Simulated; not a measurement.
# C2H6, revPBE: a self-consistent calculation at fixed positions

Program: an electronic-structure code (development build), plane waves with its own PAW datasets. The system is an isolated atom, molecule or cluster in a periodic box.

## Input

Lengths are in Å, energies in eV and positions fractional. Keys for the starting density, mixing and convergence are left out.

```yaml
crystal:
  lattice:
    - [10.497882, 0.0, 0.0]
    - [0.0, 10.693291, 0.0]
    - [0.0, 0.0, 10.310897]
  atoms:
    - { symbol: C, position: [0.460115994, 0.465773385, 0.478919718] }
    - { symbol: C, position: [0.548776516, 0.559376339, 0.560504713] }
    - { symbol: H, position: [0.38067604, 0.458910988, 0.529290162] }
    - { symbol: H, position: [0.521345883, 0.373719557, 0.483338128] }
    - { symbol: H, position: [0.454867257, 0.499807357, 0.387579475] }
    - { symbol: H, position: [0.603074308, 0.614300792, 0.483343704] }
    - { symbol: H, position: [0.497404943, 0.626280443, 0.612420525] }
    - { symbol: H, position: [0.61932396, 0.517106694, 0.611177649] }
kpoints:
  mp_grid: { grid: [1, 1, 1], shift: [0.0, 0.0, 0.0] }
magnetization:
  spin_polarized: false
scf:
  occupations: { method: fermi_dirac, width: 0.0253 }
  lower_state_search: "off"
hamiltonian:
  pseudopotentials: { kind: paw }
  xc: revpbe
basis:
  ecutwfc: 420
```

## Result

- Free energy: -600.5367 eV per cell, -75.0671 eV per atom (its zero depends on the PAW datasets)
- Energy extrapolated to zero smearing: -600.5367 eV per cell
- Valence electrons: 14
- k-points at the start of the run: 1
- Spin: not polarised

Electrons near each atom are the smooth valence density's integral over a sphere (radii in Å: C 1.06, H 0.66). The spheres may overlap, only waves up to 11 Å⁻¹ are summed, and the values aren't ionic charges.

| Atom | Electrons |
|---|---|
| C 1 | 4.65 |
| C 2 | 4.63 |
| H 3 | 1.03 |
| H 4 | 0.79 |
| H 5 | 0.99 |
| H 6 | 0.83 |
| H 7 | 0.94 |
| H 8 | 0.99 |

Long-wave Fourier components of the smooth valence density, as its integral over the cell times exp(-iG·r), in electrons:

| h k l | d, Å | Re | Im |
|---|---|---|---|
| 0 1 0 | 10.693 | -12.3 | 1.06 |
| 1 0 0 | 10.498 | -12.4 | 0.63 |
| 0 0 1 | 10.311 | -12.4 | 1.50 |
| 1 1 0 | 7.491 | 9.71 | -1.30 |
| 1 -1 0 | 7.491 | 12.0 | 0.50 |
| 0 1 1 | 7.422 | 9.79 | -2.00 |
| 0 1 -1 | 7.422 | 12.0 | 0.47 |
| 1 0 1 | 7.356 | 10.1 | -1.70 |
| 1 0 -1 | 7.356 | 11.9 | 0.79 |
| 1 1 1 | 6.061 | -6.70 | 1.71 |
| 1 1 -1 | 6.061 | -10.5 | 0.04 |
| 1 -1 1 | 6.061 | -10.8 | 0.78 |
| 1 -1 -1 | 6.061 | -10.5 | -1.54 |
| 0 2 0 | 5.347 | 8.14 | -1.50 |

This state isn't known to be the ground state.
